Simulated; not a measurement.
# MnLa3, r2SCAN: a self-consistent calculation at fixed positions

Program: an electronic-structure code (development build), plane waves with its own PAW datasets. The system is an isolated atom, molecule or cluster in a periodic box.

## Input

Lengths are in Å, energies in eV and positions fractional. Keys for the starting density, mixing and convergence are left out.

```yaml
crystal:
  lattice:
    - [15.851442, 0.0, 0.0]
    - [0.0, 15.851442, 0.0]
    - [0.0, 0.0, 15.851442]
  atoms:
    - { symbol: Mn, position: [0.5, 0.5, 0.5], spin: 4.5 }
    - { symbol: La, position: [0.521477363, 0.32971519, 0.457556639] }
    - { symbol: La, position: [0.457556639, 0.521477363, 0.32971519] }
    - { symbol: La, position: [0.32971519, 0.457556639, 0.521477363] }
kpoints:
  mp_grid: { grid: [1, 1, 1], shift: [0.0, 0.0, 0.0] }
magnetization:
  spin_polarized: true
scf:
  occupations: { method: cold, width: 0.0116 }
hamiltonian:
  pseudopotentials: { kind: paw }
  xc: r2scan
basis:
  ecutwfc: 500
```

## Result

- Free energy: -22689.1599 eV per cell, -5672.2900 eV per atom (its zero depends on the PAW datasets)
- Energy extrapolated to zero smearing: -22689.1599 eV per cell
- Valence electrons: 48
- k-points at the start of the run: 1 (the crystal's symmetry wasn't imposed)
- Spin: collinear
- Total spin moment of the cell: about 0.0 μB

Electrons near each atom are the smooth valence density's integral over a sphere (radii in Å: Mn 1.40, La 1.40). The spheres may overlap, only waves up to 11 Å⁻¹ are summed, and the values aren't ionic charges. The spin moments are the program's own, from other spheres that don't overlap.

| Atom | Electrons | Spin moment, μB |
|---|---|---|
| Mn 1 | 14.16 | 3.57 |
| La 2 | 8.22 | -0.40 |
| La 3 | 8.22 | -0.40 |
| La 4 | 8.21 | -0.17 |

Long-wave Fourier components of the smooth valence density, as its integral over the cell times exp(-iG·r), in electrons:

| h k l | d, Å | Re | Im |
|---|---|---|---|
| 0 0 1 | 15.851 | -40.4 | -10.6 |
| 0 1 0 | 15.851 | -40.5 | -10.6 |
| 1 0 0 | 15.851 | -40.4 | -10.6 |
| 0 1 1 | 11.209 | 32.8 | 19.2 |
| 0 1 -1 | 11.209 | 34.7 | 1.64 |
| 1 0 1 | 11.209 | 32.8 | 19.2 |
| 1 0 -1 | 11.209 | 34.7 | -1.64 |
| 1 1 0 | 11.209 | 32.8 | 19.2 |
| 1 -1 0 | 11.209 | 34.7 | 1.64 |
| 1 1 1 | 9.152 | -24.6 | -26.7 |
| 1 1 -1 | 9.152 | -28.9 | -7.80 |
| 1 -1 1 | 9.152 | -28.9 | -7.81 |
| 1 -1 -1 | 9.152 | -28.9 | 7.80 |
| 0 0 2 | 7.926 | 26.1 | 10.3 |

A later search on this cell and these settings reached a state 14 meV per atom lower, so the state above isn't the ground state.
